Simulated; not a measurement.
# Ag2Sn2Ta2, PBE: a self-consistent calculation at fixed positions

Program: an electronic-structure code (development build), plane waves with its own PAW datasets. The cell is a known structure type with other elements put in, at an estimated volume. It was generated, and needn't be a real material.

## Input

Lengths are in Å, energies in eV and positions fractional. Keys for the starting density, mixing and convergence are left out.

```yaml
crystal:
  lattice:
    - [4.392127, 0.0, 0.0]
    - [-2.196063, 3.803696, 0.0]
    - [0.0, 0.0, 6.887845]
  atoms:
    - { symbol: Ag, position: [0.6667, 0.3333, 0.30797] }
    - { symbol: Ag, position: [0.3334, 0.6667, 0.80797] }
    - { symbol: Sn, position: [0.6667, 0.3333, 0.72] }
    - { symbol: Sn, position: [0.3334, 0.6667, 0.22] }
    - { symbol: Ta, position: [0.0, 0.0, 0.0] }
    - { symbol: Ta, position: [0.0, 0.0, 0.5] }
kpoints:
  mp_grid: { grid: [5, 5, 3], shift: [0.0, 0.0, 0.0] }
magnetization:
  spin_polarized: false
scf:
  occupations: { method: fermi_dirac, width: 0.0327 }
  lower_state_search: "off"
hamiltonian:
  pseudopotentials: { kind: paw }
  xc: pbe
basis:
  ecutwfc: 420
```

## Result

- Free energy: -47090.6231 eV per cell, -7848.4372 eV per atom (its zero depends on the PAW datasets)
- Energy extrapolated to zero smearing: -47090.6116 eV per cell
- Valence electrons: 92
- k-points at the start of the run: 24
- Spin: not polarised

Electrons near each atom are the smooth valence density's integral over a sphere (radii in Å: Ag 1.40, Sn 1.40, Ta 1.40). The spheres may overlap, only waves up to 11 Å⁻¹ are summed, and the values aren't ionic charges.

| Atom | Electrons |
|---|---|
| Ag 1 | 18.44 |
| Ag 2 | 18.44 |
| Sn 3 | 12.55 |
| Sn 4 | 12.55 |
| Ta 5 | 10.99 |
| Ta 6 | 10.99 |

Long-wave Fourier components of the smooth valence density, as its integral over the cell times exp(-iG·r), in electrons:

| h k l | d, Å | Re | Im |
|---|---|---|---|
| 0 1 0 | 3.804 | -7.74 | 0.00 |
| 1 -1 0 | 3.804 | -7.75 | 0.01 |
| 1 0 0 | 3.804 | -7.75 | 0.01 |
| 0 0 2 | 3.444 | -22.5 | 11.6 |
| 0 1 1 | 3.330 | -6.78 | 11.2 |
| 0 1 -1 | 3.330 | 6.78 | 11.2 |
| 1 -1 1 | 3.330 | -6.77 | 11.2 |
| 1 -1 -1 | 3.330 | 6.78 | 11.2 |
| 1 0 1 | 3.330 | 6.77 | -11.2 |
| 1 0 -1 | 3.330 | -6.78 | -11.2 |
| 0 1 2 | 2.553 | 25.0 | -4.75 |
| 0 1 -2 | 2.553 | 25.0 | 4.75 |
| 1 0 2 | 2.553 | 25.1 | -4.75 |
| 1 0 -2 | 2.553 | 25.1 | 4.74 |

This state isn't known to be the ground state.
